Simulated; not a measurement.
# Sn8Pt2, r2SCAN: a self-consistent calculation at fixed positions

Program: an electronic-structure code (development build), plane waves with its own PAW datasets. The cell is disordered. It was generated, and needn't be a real material.

## Input

Lengths are in Å, energies in eV and positions fractional. Keys for the starting density, mixing and convergence are left out.

```yaml
crystal:
  lattice:
    - [6.03335, -0.292099, 0.505812]
    - [-1.362585, 6.691949, 0.200222]
    - [-0.255564, 0.441174, 6.271001]
  atoms:
    - { symbol: Sn, position: [0.688438, 0.707406, 0.609007] }
    - { symbol: Sn, position: [0.362661, 0.831271, 0.291269] }
    - { symbol: Sn, position: [0.890723, 0.123716, 0.394098] }
    - { symbol: Sn, position: [0.856582, 0.849669, 0.059786] }
    - { symbol: Pt, position: [0.24254, 0.722685, 0.872092] }
    - { symbol: Pt, position: [0.449783, 0.105727, 0.615545] }
    - { symbol: Sn, position: [0.274659, 0.190521, 0.029521] }
    - { symbol: Sn, position: [0.636419, 0.434467, 0.266773] }
    - { symbol: Sn, position: [0.806468, 0.3502, 0.846356] }
    - { symbol: Sn, position: [0.230804, 0.43895, 0.562604] }
kpoints:
  mp_grid: { grid: [3, 3, 3], shift: [0.0, 0.5, 0.5] }
magnetization:
  spin_polarized: false
scf:
  occupations: { method: fermi_dirac }
  lower_state_search: "off"
hamiltonian:
  pseudopotentials: { kind: paw }
  xc: r2scan
basis:
  ecutwfc: 500
```

## Result

- Free energy: -73380.3765 eV per cell, -7338.0376 eV per atom (its zero depends on the PAW datasets)
- Energy extrapolated to zero smearing: -73380.2939 eV per cell
- Valence electrons: 148
- k-points at the start of the run: 14
- Spin: not polarised

Electrons near each atom are the smooth valence density's integral over a sphere (radii in Å: Sn 1.40, Pt 1.40). The spheres may overlap, only waves up to 11 Å⁻¹ are summed, and the values aren't ionic charges.

| Atom | Electrons |
|---|---|
| Sn 1 | 12.23 |
| Sn 2 | 12.20 |
| Sn 3 | 12.25 |
| Sn 4 | 12.19 |
| Pt 5 | 16.81 |
| Pt 6 | 16.89 |
| Sn 7 | 12.19 |
| Sn 8 | 12.29 |
| Sn 9 | 12.18 |
| Sn 10 | 12.28 |

Long-wave Fourier components of the smooth valence density, as the integral over the cell of the density times exp(-iG·r), in electrons:

| h k l | d, Å | Re | Im |
|---|---|---|---|
| 0 1 0 | 6.580 | 3.29 | -0.96 |
| 0 0 1 | 6.242 | -5.22 | 6.53 |
| 1 0 0 | 5.866 | -13.9 | -5.24 |
| 1 -1 0 | 5.047 | -5.57 | -4.94 |
| 0 1 1 | 4.825 | 0.23 | 1.47 |
| 1 0 1 | 4.426 | 23.3 | -6.53 |
| 0 1 -1 | 4.281 | 1.63 | 17.0 |
| 1 0 -1 | 4.138 | 6.58 | -4.13 |
| 1 -1 -1 | 3.990 | -1.64 | 0.19 |
| 1 1 0 | 3.920 | 3.20 | -5.17 |
| 1 -1 1 | 3.862 | 1.32 | -28.5 |
| 1 1 1 | 3.509 | 1.81 | -14.7 |
| 0 2 0 | 3.290 | -19.8 | 1.96 |
| 1 -2 0 | 3.233 | 9.09 | 0.48 |

This state isn't known to be the ground state.
